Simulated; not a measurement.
# Zr4Ga12, a composed functional: a self-consistent calculation at fixed positions

Program: an electronic-structure code (development build), plane waves with its own PAW datasets. The cell is a slab in vacuum. It was generated, and needn't be a real material.

## Input

Lengths are in Å, energies in eV and positions fractional. Keys for the starting density, mixing and convergence are left out.

```yaml
crystal:
  lattice:
    - [5.218483, 0.0, 0.0]
    - [1.519173, 3.670932, 0.0]
    - [0.0, 0.0, 30.49153264]
  atoms:
    - { symbol: Zr, position: [0.299401, 0.861479, 0.36728234] }
    - { symbol: Zr, position: [0.64792, 0.673024, 0.48626582] }
    - { symbol: Zr, position: [0.987857, 0.496469, 0.60088495] }
    - { symbol: Zr, position: [0.337824, 0.31098, 0.72123409] }
    - { symbol: Ga, position: [0.122806, 0.435705, 0.30635182] }
    - { symbol: Ga, position: [0.478789, 0.252098, 0.42578483] }
    - { symbol: Ga, position: [0.817366, 0.087997, 0.54226401] }
    - { symbol: Ga, position: [0.163536, 0.897492, 0.66203172] }
    - { symbol: Ga, position: [0.55961, 0.71652, 0.27876592] }
    - { symbol: Ga, position: [0.891167, 0.565142, 0.3954084] }
    - { symbol: Ga, position: [0.223387, 0.387657, 0.51690875] }
    - { symbol: Ga, position: [0.587015, 0.189562, 0.63153774] }
    - { symbol: Ga, position: [0.708331, 0.15733, 0.33768475] }
    - { symbol: Ga, position: [0.070909, 0.946373, 0.45566238] }
    - { symbol: Ga, position: [0.408527, 0.781085, 0.57415146] }
    - { symbol: Ga, position: [0.736283, 0.621393, 0.69109543] }
kpoints:
  mp_grid: { grid: [4, 5, 1], shift: [0.0, 0.0, 0.0] }
magnetization:
  spin_polarized: false
scf:
  occupations: { method: fermi_dirac }
  lower_state_search: "off"
hamiltonian:
  pseudopotentials: { kind: paw }
  xc:
    exchange: { pbe: { weight: 1.0, kappa: 1.145, mu: 0.1167 } }
    correlation: pbesol
efield:
  axis: 3
  dipole_correction: true
  amplitude: 0.177
basis:
  ecutwfc: 420
```

## Result

- Free energy: -61395.0212 eV per cell, -3837.1888 eV per atom (its zero depends on the PAW datasets)
- Energy extrapolated to zero smearing: -61394.8712 eV per cell
- Valence electrons: 204
- k-points at the start of the run: 11
- Spin: not polarised

Electrons near each atom are the smooth valence density's integral over a sphere (radii in Å: Zr 1.40, Ga 1.40). The spheres may overlap, only waves up to 11 Å⁻¹ are summed, and the values aren't ionic charges.

| Atom | Electrons |
|---|---|
| Zr 1 | 10.06 |
| Zr 2 | 10.08 |
| Zr 3 | 10.08 |
| Zr 4 | 9.86 |
| Ga 5 | 11.84 |
| Ga 6 | 12.08 |
| Ga 7 | 12.14 |
| Ga 8 | 12.06 |
| Ga 9 | 11.75 |
| Ga 10 | 12.05 |
| Ga 11 | 12.08 |
| Ga 12 | 12.08 |
| Ga 13 | 12.02 |
| Ga 14 | 12.05 |
| Ga 15 | 12.09 |
| Ga 16 | 11.97 |

Long-wave Fourier components of the smooth valence density, as its integral over the cell times exp(-iG·r), in electrons:

| h k l | d, Å | Re | Im |
|---|---|---|---|
| 0 0 1 | 30.491 | -137 | -1.12 |
| 0 0 2 | 15.246 | 12.1 | -0.32 |
| 0 0 3 | 10.164 | 42.5 | 2.59 |
| 0 0 4 | 7.623 | -10.9 | -2.08 |
| 0 0 5 | 6.098 | -23.3 | -0.43 |
| 0 0 6 | 5.082 | 10.3 | -0.22 |
| 1 0 0 | 4.822 | -8.84 | 0.28 |
| 1 0 1 | 4.763 | 4.73 | -0.77 |
| 1 0 -1 | 4.763 | -3.42 | 0.22 |
| 1 0 2 | 4.597 | 8.51 | 1.97 |
| 1 0 -2 | 4.597 | 11.0 | -4.37 |
| 1 0 3 | 4.356 | -8.00 | 0.03 |
| 1 0 -3 | 4.356 | -2.42 | 9.02 |
| 0 0 7 | 4.356 | 16.4 | 5.47 |

This state isn't known to be the ground state.
